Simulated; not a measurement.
# Si2Ba2Zn2, PBE: a self-consistent calculation at fixed positions

Program: an electronic-structure code (development build), plane waves with its own PAW datasets. The cell is a known structure type with other elements put in, at an estimated volume. It was generated, and needn't be a real material.

## Input

Lengths are in Å, energies in eV and positions fractional. Keys for the starting density, mixing and convergence are left out.

```yaml
crystal:
  lattice:
    - [4.39019, 0.0, 0.0]
    - [-2.195095, 3.802021, 0.0]
    - [0.0, 0.0, 9.510272]
  atoms:
    - { symbol: Si, position: [0.3333, 0.6667, 0.25] }
    - { symbol: Si, position: [0.6666, 0.3333, 0.75] }
    - { symbol: Ba, position: [0.0, 0.0, 0.0] }
    - { symbol: Ba, position: [0.0, 0.0, 0.5] }
    - { symbol: Zn, position: [0.3333, 0.6667, 0.75] }
    - { symbol: Zn, position: [0.6666, 0.3333, 0.25] }
kpoints:
  mp_grid: { grid: [5, 5, 2], shift: [0.0, 0.0, 0.5] }
magnetization:
  spin_polarized: false
scf:
  occupations: { method: gaussian, width: 0.0908 }
  lower_state_search: "off"
hamiltonian:
  pseudopotentials: { kind: paw }
  xc: pbe
basis:
  ecutwfc: 420
```

## Result

- Free energy: -19811.0396 eV per cell, -3301.8399 eV per atom (its zero depends on the PAW datasets)
- Energy extrapolated to zero smearing: -19811.0322 eV per cell
- Valence electrons: 52
- k-points at the start of the run: 9
- Spin: not polarised

Electrons near each atom are the smooth valence density's integral over a sphere (radii in Å: Si 1.40, Ba 1.40, Zn 1.40). The spheres may overlap, only waves up to 11 Å⁻¹ are summed, and the values aren't ionic charges.

| Atom | Electrons |
|---|---|
| Si 1 | 3.26 |
| Si 2 | 3.26 |
| Ba 3 | 7.39 |
| Ba 4 | 7.39 |
| Zn 5 | 11.31 |
| Zn 6 | 11.31 |

Long-wave Fourier components of the smooth valence density, as its integral over the cell times exp(-iG·r), in electrons:

| h k l | d, Å | Re | Im |
|---|---|---|---|
| 0 0 2 | 4.755 | -13.2 | 0.00 |
| 0 1 0 | 3.802 | -1.54 | 0.00 |
| 1 0 0 | 3.802 | -1.55 | 0.00 |
| 1 -1 0 | 3.802 | -1.55 | 0.00 |
| 0 1 1 | 3.530 | -12.9 | 0.00 |
| 0 1 -1 | 3.530 | 12.9 | 0.00 |
| 1 0 1 | 3.530 | 12.9 | 0.00 |
| 1 0 -1 | 3.530 | -12.9 | 0.00 |
| 1 -1 1 | 3.530 | -12.9 | 0.00 |
| 1 -1 -1 | 3.530 | 12.9 | 0.00 |
| 0 1 2 | 2.970 | 16.1 | 0.00 |
| 0 1 -2 | 2.970 | 16.1 | 0.00 |
| 1 0 2 | 2.970 | 16.2 | 0.00 |
| 1 0 -2 | 2.970 | 16.2 | 0.00 |

This state isn't known to be the ground state.
